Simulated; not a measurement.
# Ta12Zr4, PBE: a self-consistent calculation at fixed positions

Program: an electronic-structure code (development build), plane waves with its own PAW datasets. The cell is a known structure type with other elements put in, at an estimated volume. It was generated, and needn't be a real material.

## Input

Lengths are in Å, energies in eV and positions fractional. Keys for the starting density, mixing and convergence are left out.

```yaml
crystal:
  lattice:
    - [2.834824, 4.910057, 0.0]
    - [-2.834824, 4.910057, 0.0]
    - [0.0, 0.0, 9.314639]
  atoms:
    - { symbol: Ta, position: [0.5, 0.5, 0.0] }
    - { symbol: Ta, position: [0.5, 0.0, 0.5] }
    - { symbol: Ta, position: [0.0, 0.5, 0.0] }
    - { symbol: Ta, position: [0.5, 0.5, 0.5] }
    - { symbol: Ta, position: [0.5, 0.0, 0.0] }
    - { symbol: Ta, position: [0.0, 0.5, 0.5] }
    - { symbol: Ta, position: [0.833, 0.833, 0.25] }
    - { symbol: Ta, position: [0.167, 0.666, 0.75] }
    - { symbol: Ta, position: [0.334, 0.833, 0.25] }
    - { symbol: Ta, position: [0.167, 0.167, 0.75] }
    - { symbol: Ta, position: [0.833, 0.334, 0.25] }
    - { symbol: Ta, position: [0.666, 0.167, 0.75] }
    - { symbol: Zr, position: [0.3333, 0.3334, 0.25] }
    - { symbol: Zr, position: [0.6666, 0.6667, 0.75] }
    - { symbol: Zr, position: [0.0, 0.0, 0.0] }
    - { symbol: Zr, position: [0.0, 0.0, 0.5] }
kpoints:
  mp_grid: { grid: [4, 4, 2], shift: [0.0, 0.0, 0.0] }
magnetization:
  spin_polarized: false
scf:
  occupations: { method: fermi_dirac }
  lower_state_search: "off"
hamiltonian:
  pseudopotentials: { kind: paw }
  xc: pbe
basis:
  ecutwfc: 420
```

## Result

- Free energy: -135911.4020 eV per cell, -8494.4626 eV per atom (its zero depends on the PAW datasets)
- Energy extrapolated to zero smearing: -135911.1096 eV per cell
- Valence electrons: 204
- k-points at the start of the run: 14
- Spin: not polarised

Electrons near each atom are the smooth valence density's integral over a sphere (radii in Å: Ta 1.40, Zr 1.40). The spheres may overlap, only waves up to 11 Å⁻¹ are summed, and the values aren't ionic charges.

| Atom | Electrons |
|---|---|
| Ta 1 | 11.67 |
| Ta 2 | 11.67 |
| Ta 3 | 11.67 |
| Ta 4 | 11.67 |
| Ta 5 | 11.67 |
| Ta 6 | 11.67 |
| Ta 7 | 11.69 |
| Ta 8 | 11.69 |
| Ta 9 | 11.69 |
| Ta 10 | 11.69 |
| Ta 11 | 11.69 |
| Ta 12 | 11.69 |
| Zr 13 | 10.74 |
| Zr 14 | 10.74 |
| Zr 15 | 10.73 |
| Zr 16 | 10.73 |

Long-wave Fourier components of the smooth valence density, as its integral over the cell times exp(-iG·r), in electrons:

| h k l | d, Å | Re | Im |
|---|---|---|---|
| 0 1 0 | 4.910 | -1.04 | 0.00 |
| 1 0 0 | 4.910 | -1.04 | 0.00 |
| 1 1 0 | 4.910 | -1.03 | 0.00 |
| 0 1 1 | 4.343 | 1.51 | 0.00 |
| 0 1 -1 | 4.343 | -1.51 | 0.00 |
| 1 0 1 | 4.343 | 1.51 | 0.00 |
| 1 0 -1 | 4.343 | -1.51 | 0.00 |
| 1 1 1 | 4.343 | -1.51 | 0.00 |
| 1 1 -1 | 4.343 | 1.51 | 0.00 |
| 0 1 2 | 3.379 | -1.95 | 0.00 |
| 0 1 -2 | 3.379 | -1.95 | 0.00 |
| 1 0 2 | 3.379 | -1.95 | 0.00 |
| 1 0 -2 | 3.379 | -1.95 | 0.00 |
| 1 1 2 | 3.379 | -1.95 | 0.00 |

This state isn't known to be the ground state.
